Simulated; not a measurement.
# Cr2Se2, RPBE: a self-consistent calculation at fixed positions

Program: an electronic-structure code (development build), plane waves with its own PAW datasets. The cell is a known structure type with other elements put in, at an estimated volume. It was generated, and needn't be a real material.

## Input

Lengths are in Å, energies in eV and positions fractional. Keys for the starting density, mixing and convergence are left out.

```yaml
crystal:
  lattice:
    - [2.613801, 2.613801, 5.227602]
    - [-2.613801, 2.613801, 0.0]
    - [2.613801, 2.613801, 0.0]
  atoms:
    - { symbol: Cr, position: [0.0, 0.0, 0.0], spin: 3.0 }
    - { symbol: Cr, position: [0.5, 0.5, 0.0], spin: -3.0 }
    - { symbol: Se, position: [0.25, 0.0, 0.25] }
    - { symbol: Se, position: [0.75, 0.5, 0.25] }
kpoints:
  mp_grid: { grid: [4, 5, 6], shift: [0.0, 0.5, 0.0] }
magnetization:
  spin_polarized: true
  magnetic_field: 163.57
scf:
  occupations: { method: fermi_dirac, width: 0.0441 }
hamiltonian:
  pseudopotentials: { kind: paw }
  xc: rpbe
basis:
  ecutwfc: 420
```

## Result

- Free energy: -17713.8081 eV per cell, -4428.4520 eV per atom (its zero depends on the PAW datasets)
- Energy extrapolated to zero smearing: -17713.7928 eV per cell
- Valence electrons: 60
- k-points at the start of the run: 42
- Spin: collinear
- Total spin moment of the cell: about 0.1 μB

Electrons near each atom are the smooth valence density's integral over a sphere (radii in Å: Cr 1.40, Se 1.40). The spheres may overlap, only waves up to 11 Å⁻¹ are summed, and the values aren't ionic charges. The spin moments are the program's own, from other spheres that don't overlap.

| Atom | Electrons | Spin moment, μB |
|---|---|---|
| Cr 1 | 13.90 | 2.32 |
| Cr 2 | 13.90 | -2.21 |
| Se 3 | 15.70 | 0.00 |
| Se 4 | 15.70 | 0.00 |

Long-wave Fourier components of the smooth valence density, as the integral over the cell of the density times exp(-iG·r), in electrons:

| h k l | d, Å | Re | Im |
|---|---|---|---|
| 0 0 1 | 3.018 | 18.9 | -21.9 |
| 1 1 0 | 3.018 | 18.9 | -21.9 |
| 1 -1 0 | 3.018 | 18.9 | -21.9 |
| 2 0 1 | 3.018 | 18.9 | 21.9 |
| 1 1 1 | 2.614 | -2.75 | 0.00 |
| 1 -1 1 | 2.614 | -2.75 | 0.00 |
| 2 0 0 | 2.614 | -2.71 | 0.00 |
| 0 2 0 | 1.848 | 26.5 | 0.00 |
| 1 1 -1 | 1.848 | 26.5 | 0.00 |
| 1 -1 -1 | 1.848 | 26.5 | 0.00 |
| 2 0 2 | 1.848 | 26.5 | 0.00 |
| 3 1 1 | 1.848 | 26.5 | 0.00 |
| 3 -1 1 | 1.848 | 26.5 | 0.00 |
| 0 2 1 | 1.576 | 9.72 | -11.8 |

This state isn't known to be the ground state.
